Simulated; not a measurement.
# TiGe7O16, r2SCAN: a self-consistent calculation at fixed positions

Program: an electronic-structure code (development build), plane waves with its own PAW datasets. The cell is a crystal's, with a point defect. It was generated, and needn't be a real material.

## Input

Lengths are in Å, energies in eV and positions fractional. Keys for the starting density, mixing and convergence are left out.

```yaml
crystal:
  lattice:
    - [4.42979978, 4.42979978, 0.0]
    - [-4.42979978, 4.42979978, 0.0]
    - [0.0, 0.0, 5.84733571]
  atoms:
    - { symbol: Ti, position: [0.0, 0.0, 0.0], spin: 1.0 }
    - { symbol: Ge, position: [0.0, 0.0, 0.5] }
    - { symbol: Ge, position: [0.5, 0.5, 0.0] }
    - { symbol: Ge, position: [0.5, 0.5, 0.5] }
    - { symbol: Ge, position: [0.5, 0.0, 0.25] }
    - { symbol: Ge, position: [0.5, 0.0, 0.75] }
    - { symbol: Ge, position: [0.0, 0.5, 0.25] }
    - { symbol: Ge, position: [0.0, 0.5, 0.75] }
    - { symbol: O, position: [0.304, 0.0, 0.0] }
    - { symbol: O, position: [0.304, 0.0, 0.5] }
    - { symbol: O, position: [0.804, 0.5, 0.0] }
    - { symbol: O, position: [0.804, 0.5, 0.5] }
    - { symbol: O, position: [0.696, 0.0, 0.0] }
    - { symbol: O, position: [0.696, 0.0, 0.5] }
    - { symbol: O, position: [0.196, 0.5, 0.0] }
    - { symbol: O, position: [0.196, 0.5, 0.5] }
    - { symbol: O, position: [0.5, 0.696, 0.25] }
    - { symbol: O, position: [0.5, 0.696, 0.75] }
    - { symbol: O, position: [0.0, 0.196, 0.25] }
    - { symbol: O, position: [0.0, 0.196, 0.75] }
    - { symbol: O, position: [0.5, 0.304, 0.25] }
    - { symbol: O, position: [0.5, 0.304, 0.75] }
    - { symbol: O, position: [0.0, 0.804, 0.25] }
    - { symbol: O, position: [0.0, 0.804, 0.75] }
kpoints:
  mp_grid: { grid: [3, 3, 3], shift: [0.5, 0.5, 0.5] }
magnetization:
  spin_polarized: true
scf:
  occupations: { method: fermi_dirac }
hamiltonian:
  pseudopotentials: { kind: paw }
  xc: r2scan
basis:
  ecutwfc: 500
total_charge: -1
```

## Result

- Free energy: -41715.3943 eV per cell, -1738.1414 eV per atom (its zero depends on the PAW datasets)
- Energy extrapolated to zero smearing: -41715.3591 eV per cell
- Valence electrons: 207
- k-points at the start of the run: 8
- Spin: collinear

Electrons near each atom are the smooth valence density's integral over a sphere (radii in Å: Ti 1.40, Ge 1.40, O 0.95). The spheres may overlap, only waves up to 11 Å⁻¹ are summed, and the values aren't ionic charges. The spin moments are the program's own, from other spheres that don't overlap.

| Atom | Electrons | Spin moment, μB |
|---|---|---|
| Ti 1 | 12.50 | 0.37 |
| Ge 2 | 14.32 | 0.03 |
| Ge 3 | 14.29 | 0.00 |
| Ge 4 | 14.30 | 0.00 |
| Ge 5 | 14.28 | 0.00 |
| Ge 6 | 14.28 | 0.00 |
| Ge 7 | 14.28 | 0.01 |
| Ge 8 | 14.28 | 0.01 |
| O 9 | 5.87 | -0.01 |
| O 10 | 5.86 | 0.01 |
| O 11 | 5.85 | 0.00 |
| O 12 | 5.85 | 0.00 |
| O 13 | 5.87 | -0.01 |
| O 14 | 5.86 | 0.01 |
| O 15 | 5.85 | 0.00 |
| O 16 | 5.85 | 0.00 |
| O 17 | 5.86 | 0.00 |
| O 18 | 5.86 | 0.00 |
| O 19 | 5.87 | 0.00 |
| O 20 | 5.87 | 0.00 |
| O 21 | 5.86 | 0.00 |
| O 22 | 5.86 | 0.00 |
| O 23 | 5.87 | 0.00 |
| O 24 | 5.87 | 0.00 |

Long-wave Fourier components of the smooth valence density, as its integral over the cell times exp(-iG·r), in electrons:

| h k l | d, Å | Re | Im |
|---|---|---|---|
| 0 1 0 | 6.265 | -1.99 | 0.00 |
| 1 0 0 | 6.265 | -1.92 | 0.00 |
| 0 0 1 | 5.847 | -2.04 | 0.00 |
| 1 1 0 | 4.430 | -2.09 | 0.00 |
| 1 -1 0 | 4.430 | -2.09 | 0.00 |
| 0 1 1 | 4.275 | -2.08 | 0.00 |
| 0 1 -1 | 4.275 | -2.08 | 0.00 |
| 1 0 1 | 4.275 | -2.14 | 0.00 |
| 1 0 -1 | 4.275 | -2.14 | 0.00 |
| 1 1 1 | 3.531 | -2.18 | 0.00 |
| 1 1 -1 | 3.531 | -2.18 | 0.00 |
| 1 -1 1 | 3.531 | -2.18 | 0.00 |
| 1 -1 -1 | 3.531 | -2.18 | 0.00 |
| 0 2 0 | 3.132 | 82.8 | 0.00 |

This state isn't known to be the ground state.
